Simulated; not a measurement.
# CuSm, a composed functional: a self-consistent calculation at fixed positions

Program: an electronic-structure code (development build), plane waves with its own PAW datasets. The cell is a known structure type with other elements put in, then strained and with its atoms displaced. It was generated, and needn't be a real material.

## Input

Lengths are in Å, energies in eV and positions fractional. Keys for the starting density, mixing and convergence are left out.

```yaml
crystal:
  lattice:
    - [3.782398, 0.080366, 0.023565]
    - [0.080366, 3.733621, -0.020807]
    - [0.023565, -0.020807, 3.757443]
  atoms:
    - { symbol: Cu, position: [0.011626, 0.044295, 0.970315] }
    - { symbol: Sm, position: [0.503366, 0.498318, 0.470846] }
kpoints:
  mp_grid: { grid: [5, 5, 5], shift: [0.0, 0.0, 0.0] }
magnetization:
  spin_polarized: false
scf:
  occupations: { method: gaussian, width: 0.2879 }
  lower_state_search: "off"
hamiltonian:
  pseudopotentials: { kind: paw }
  xc:
    exchange: { pbe: { weight: 1.0, kappa: 0.459, mu: 0.2009 } }
    correlation: lda
basis:
  ecutwfc: 420
```

## Result

- Free energy: -14921.7693 eV per cell, -7460.8846 eV per atom (its zero depends on the PAW datasets)
- Energy extrapolated to zero smearing: -14921.2808 eV per cell
- Valence electrons: 35
- k-points at the start of the run: 63
- Spin: not polarised

Electrons near each atom are the smooth valence density's integral over a sphere (radii in Å: Cu 1.40, Sm 1.40). The spheres may overlap, only waves up to 11 Å⁻¹ are summed, and the values aren't ionic charges.

| Atom | Electrons |
|---|---|
| Cu 1 | 18.34 |
| Sm 2 | 13.67 |

Long-wave Fourier components of the smooth valence density, as its integral over the cell times exp(-iG·r), in electrons:

| h k l | d, Å | Re | Im |
|---|---|---|---|
| 1 0 0 | 3.780 | 5.47 | -0.95 |
| 0 0 1 | 3.757 | 5.43 | 1.06 |
| 0 1 0 | 3.731 | 4.93 | -4.51 |
| 1 1 0 | 2.714 | 20.9 | -4.87 |
| 1 0 1 | 2.682 | 21.4 | 2.81 |
| 0 1 -1 | 2.663 | 19.9 | -7.49 |
| 1 0 -1 | 2.648 | 20.7 | -5.06 |
| 0 1 1 | 2.632 | 21.0 | 0.21 |
| 1 -1 0 | 2.600 | 20.8 | 2.53 |
| 1 1 1 | 2.201 | 5.98 | -3.05 |
| 1 1 -1 | 2.199 | 4.45 | -5.05 |
| 1 -1 1 | 2.155 | 5.22 | 3.69 |
| 1 -1 -1 | 2.121 | 6.21 | 1.45 |
| 2 0 0 | 1.890 | 15.4 | -1.78 |

This state isn't known to be the ground state.
